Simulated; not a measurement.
# Sr2Y2, a composed functional: a self-consistent calculation at fixed positions

Program: an electronic-structure code (development build), plane waves with its own PAW datasets. The cell is a known structure type with other elements put in, at an estimated volume. It was generated, and needn't be a real material.

## Input

Lengths are in Å, energies in eV and positions fractional. Keys for the starting density, mixing and convergence are left out.

```yaml
crystal:
  lattice:
    - [5.374527, 0.0, 0.0]
    - [0.0, 5.374527, 0.0]
    - [0.0, 0.0, 4.509514]
  atoms:
    - { symbol: Sr, position: [0.0, 0.5, 0.5] }
    - { symbol: Sr, position: [0.5, 0.0, 0.5] }
    - { symbol: "Y", position: [0.0, 0.0, 0.0] }
    - { symbol: "Y", position: [0.5, 0.5, 0.0] }
kpoints:
  mp_grid: { grid: [4, 4, 4], shift: [0.0, 0.0, 0.0] }
magnetization:
  spin_polarized: false
scf:
  occupations: { method: fermi_dirac }
  lower_state_search: "off"
hamiltonian:
  pseudopotentials: { kind: paw }
  xc:
    exchange: { pbe: { weight: 1.0, kappa: 0.555, mu: 0.1609 } }
    correlation: { pbe: { weight: 1.0, beta: 0.0362 } }
basis:
  ecutwfc: 420
```

## Result

- Free energy: -14673.4401 eV per cell, -3668.3600 eV per atom (its zero depends on the PAW datasets)
- Energy extrapolated to zero smearing: -14673.3231 eV per cell
- Valence electrons: 42
- k-points at the start of the run: 18
- Spin: not polarised

Electrons near each atom are the smooth valence density's integral over a sphere (radii in Å: Sr 1.40, Y 1.40). The spheres may overlap, only waves up to 11 Å⁻¹ are summed, and the values aren't ionic charges.

| Atom | Electrons |
|---|---|
| Sr 1 | 8.18 |
| Sr 2 | 8.18 |
| Y 3 | 8.91 |
| Y 4 | 8.91 |

Long-wave Fourier components of the smooth valence density, as its integral over the cell times exp(-iG·r), in electrons:

| h k l | d, Å | Re | Im |
|---|---|---|---|
| 0 0 1 | 4.510 | 1.65 | 0.00 |
| 1 1 0 | 3.800 | 1.42 | 0.00 |
| 1 -1 0 | 3.800 | 1.42 | 0.00 |
| 1 1 1 | 2.906 | 18.8 | 0.00 |
| 1 1 -1 | 2.906 | 18.8 | 0.00 |
| 1 -1 1 | 2.906 | 18.8 | 0.00 |
| 1 -1 -1 | 2.906 | 18.8 | 0.00 |
| 0 2 0 | 2.687 | 17.1 | 0.00 |
| 2 0 0 | 2.687 | 17.1 | 0.00 |
| 0 2 1 | 2.308 | 1.01 | 0.00 |
| 0 2 -1 | 2.308 | 1.01 | 0.00 |
| 2 0 1 | 2.308 | 1.01 | 0.00 |
| 2 0 -1 | 2.308 | 1.01 | 0.00 |
| 0 0 2 | 2.255 | 13.5 | 0.00 |

This state isn't known to be the ground state.
